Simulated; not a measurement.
# Y2Ge4Rh4, PBE: a self-consistent calculation at fixed positions

Program: an electronic-structure code (development build), plane waves with its own PAW datasets. The cell is strained, with displaced atoms. It was generated, and needn't be a real material.

## Input

Lengths are in Å, energies in eV and positions fractional. Keys for the starting density, mixing and convergence are left out.

```yaml
crystal:
  lattice:
    - [0.168544, 8.306631, 0.290714]
    - [4.155925, 0.084272, 0.158404]
    - [1.923068, 1.937992, -5.128242]
  atoms:
    - { symbol: "Y", position: [0.999367, 0.002821, 0.002861] }
    - { symbol: "Y", position: [0.496181, 0.989555, 0.002002] }
    - { symbol: Ge, position: [0.187841, 0.370321, 0.243956] }
    - { symbol: Ge, position: [0.689918, 0.375931, 0.24394] }
    - { symbol: Ge, position: [0.317055, 0.616477, 0.747698] }
    - { symbol: Ge, position: [0.816552, 0.624877, 0.745557] }
    - { symbol: Rh, position: [0.37182, 0.245673, 0.500475] }
    - { symbol: Rh, position: [0.87361, 0.256282, 0.494599] }
    - { symbol: Rh, position: [0.126288, 0.750607, 0.510254] }
    - { symbol: Rh, position: [0.624098, 0.742381, 0.498204] }
kpoints:
  mp_grid: { grid: [3, 5, 4], shift: [0.5, 0.0, 0.0] }
magnetization:
  spin_polarized: false
scf:
  occupations: { method: fermi_dirac }
  lower_state_search: "off"
hamiltonian:
  pseudopotentials: { kind: paw }
  xc: pbe
basis:
  ecutwfc: 420
```

## Result

- Free energy: -50497.0609 eV per cell, -5049.7061 eV per atom (its zero depends on the PAW datasets)
- Energy extrapolated to zero smearing: -50496.9680 eV per cell
- Valence electrons: 146
- k-points at the start of the run: 31
- Spin: not polarised

Electrons near each atom are the smooth valence density's integral over a sphere (radii in Å: Y 1.40, Ge 1.40, Rh 1.40). The spheres may overlap, only waves up to 11 Å⁻¹ are summed, and the values aren't ionic charges.

| Atom | Electrons |
|---|---|
| Y 1 | 8.79 |
| Y 2 | 8.80 |
| Ge 3 | 13.31 |
| Ge 4 | 13.35 |
| Ge 5 | 13.42 |
| Ge 6 | 13.35 |
| Rh 7 | 16.45 |
| Rh 8 | 16.45 |
| Rh 9 | 16.43 |
| Rh 10 | 16.44 |

Long-wave Fourier components of the smooth valence density, as its integral over the cell times exp(-iG·r), in electrons:

| h k l | d, Å | Re | Im |
|---|---|---|---|
| 1 0 0 | 7.893 | 0.10 | -0.39 |
| 0 0 1 | 5.260 | -41.1 | 0.08 |
| 1 0 1 | 5.185 | 1.20 | 0.10 |
| 0 1 0 | 3.957 | -18.6 | -0.30 |
| 2 0 0 | 3.946 | -17.9 | 1.47 |
| 1 0 -1 | 3.858 | -1.08 | -0.21 |
| 2 0 1 | 3.770 | -16.5 | 0.34 |
| 0 1 1 | 3.764 | -17.9 | -1.34 |
| 1 1 1 | 3.643 | -1.71 | 0.94 |
| 1 -1 0 | 3.622 | 0.64 | -0.33 |
| 1 1 0 | 3.458 | -0.46 | -1.83 |
| 1 -1 -1 | 3.195 | -0.55 | 1.24 |
| 2 1 1 | 2.986 | 6.10 | 0.23 |
| 2 -1 0 | 2.878 | 6.09 | -2.27 |

This state isn't known to be the ground state.
